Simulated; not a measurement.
# Ga3Zn2Nd3, revPBE: a self-consistent calculation at fixed positions

Program: an electronic-structure code (development build), plane waves with its own PAW datasets. The cell is a crystal's, with a point defect. It was generated, and needn't be a real material.

## Input

Lengths are in Å, energies in eV and positions fractional. Keys for the starting density, mixing and convergence are left out.

```yaml
crystal:
  lattice:
    - [3.710707, 6.921556, 0.391027]
    - [-3.808037, 6.97775, 0.23596]
    - [0.093948, 0.219315, 4.422923]
  atoms:
    - { symbol: Ga, position: [0.651204, 0.677003, 0.585977] }
    - { symbol: Ga, position: [0.30164, 0.362162, 0.54863] }
    - { symbol: Zn, position: [0.751339, 0.212833, 0.566691] }
    - { symbol: Zn, position: [0.024962, 0.737436, 0.559775] }
    - { symbol: Ga, position: [0.961282, 0.030505, 0.988133] }
    - { symbol: Nd, position: [0.493689, 0.5412, 0.996228] }
    - { symbol: Nd, position: [0.615974, 0.991994, 0.985084] }
    - { symbol: Nd, position: [0.017869, 0.421109, 0.993344] }
kpoints:
  mp_grid: { grid: [3, 3, 4], shift: [0.0, 0.5, 0.0] }
magnetization:
  spin_polarized: false
scf:
  occupations: { method: fermi_dirac, width: 0.044 }
  lower_state_search: "off"
hamiltonian:
  pseudopotentials: { kind: paw }
  xc: revpbe
basis:
  ecutwfc: 420
```

## Result

- Free energy: -40016.1864 eV per cell, -5002.0233 eV per atom (its zero depends on the PAW datasets)
- Energy extrapolated to zero smearing: -40015.9344 eV per cell
- Valence electrons: 105
- k-points at the start of the run: 19
- Spin: not polarised

Electrons near each atom are the smooth valence density's integral over a sphere (radii in Å: Ga 1.40, Zn 1.40, Nd 1.40). The spheres may overlap, only waves up to 11 Å⁻¹ are summed, and the values aren't ionic charges.

| Atom | Electrons |
|---|---|
| Ga 1 | 12.02 |
| Ga 2 | 12.05 |
| Zn 3 | 11.21 |
| Zn 4 | 11.09 |
| Ga 5 | 11.89 |
| Nd 6 | 11.54 |
| Nd 7 | 11.48 |
| Nd 8 | 11.53 |

Long-wave Fourier components of the smooth valence density, as its integral over the cell times exp(-iG·r), in electrons:

| h k l | d, Å | Re | Im |
|---|---|---|---|
| 1 1 0 | 6.925 | 3.17 | 14.3 |
| 0 1 0 | 6.653 | -9.53 | -2.38 |
| 1 0 0 | 6.556 | 3.04 | 16.5 |
| 0 0 1 | 4.406 | 0.94 | 19.1 |
| 1 2 0 | 3.964 | 16.6 | 3.59 |
| 2 1 0 | 3.903 | 15.0 | 16.1 |
| 1 1 1 | 3.888 | 1.42 | -10.6 |
| 1 0 1 | 3.805 | -2.33 | 1.39 |
| 1 -1 0 | 3.756 | 12.8 | 15.7 |
| 0 1 1 | 3.686 | 9.78 | -6.78 |
| 0 1 -1 | 3.660 | 13.4 | -1.35 |
| 1 1 -1 | 3.567 | 6.78 | -10.0 |
| 1 0 -1 | 3.525 | 8.34 | 1.84 |
| 2 2 0 | 3.462 | 12.7 | 0.32 |

This state isn't known to be the ground state.
